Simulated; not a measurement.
# Mg2Te2, PBE: a self-consistent calculation at fixed positions

Program: an electronic-structure code (development build), plane waves with its own PAW datasets. The cell is strained, with displaced atoms. It was generated, and needn't be a real material.

## Input

Lengths are in Å, energies in eV and positions fractional. Keys for the starting density, mixing and convergence are left out.

```yaml
crystal:
  lattice:
    - [2.258537, 3.904212, 0.008628]
    - [-2.303408, 3.930119, -0.026495]
    - [0.056958, -0.016729, 7.333525]
  atoms:
    - { symbol: Mg, position: [0.309385, 0.35466, 0.000463] }
    - { symbol: Mg, position: [0.637991, 0.693541, 0.491008] }
    - { symbol: Te, position: [0.368075, 0.258796, 0.384667] }
    - { symbol: Te, position: [0.704683, 0.64892, 0.900343] }
kpoints:
  mp_grid: { grid: [5, 5, 3], shift: [0.0, 0.5, 0.5] }
magnetization:
  spin_polarized: false
scf:
  occupations: { method: fermi_dirac }
  lower_state_search: "off"
hamiltonian:
  pseudopotentials: { kind: paw }
  xc: pbe
basis:
  ecutwfc: 420
```

## Result

- Free energy: -17810.1676 eV per cell, -4452.5419 eV per atom (its zero depends on the PAW datasets)
- Energy extrapolated to zero smearing: -17810.1676 eV per cell
- Valence electrons: 52
- k-points at the start of the run: 38
- Spin: not polarised

Electrons near each atom are the smooth valence density's integral over a sphere (radii in Å: Mg 1.40, Te 1.40). The spheres may overlap, only waves up to 11 Å⁻¹ are summed, and the values aren't ionic charges.

| Atom | Electrons |
|---|---|
| Mg 1 | 8.99 |
| Mg 2 | 9.00 |
| Te 3 | 14.31 |
| Te 4 | 14.28 |

Long-wave Fourier components of the smooth valence density, as its integral over the cell times exp(-iG·r), in electrons:

| h k l | d, Å | Re | Im |
|---|---|---|---|
| 0 0 1 | 7.333 | 0.92 | -1.65 |
| 0 1 0 | 3.961 | -15.0 | -1.16 |
| 1 0 0 | 3.922 | -18.9 | 1.28 |
| 1 1 0 | 3.917 | -22.9 | -1.03 |
| 0 0 2 | 3.666 | 20.0 | 22.3 |
| 0 1 -1 | 3.508 | 5.04 | 5.23 |
| 1 0 1 | 3.475 | -5.79 | 4.80 |
| 0 1 1 | 3.463 | -18.3 | -1.21 |
| 1 1 -1 | 3.461 | -9.46 | -0.98 |
| 1 1 1 | 3.449 | 9.75 | 1.78 |
| 1 0 -1 | 3.443 | 15.9 | -1.87 |
| 0 1 -2 | 2.712 | -9.28 | 7.57 |
| 1 0 2 | 2.693 | -10.4 | -7.81 |
| 1 1 -2 | 2.683 | -10.2 | 9.66 |

This state isn't known to be the ground state.
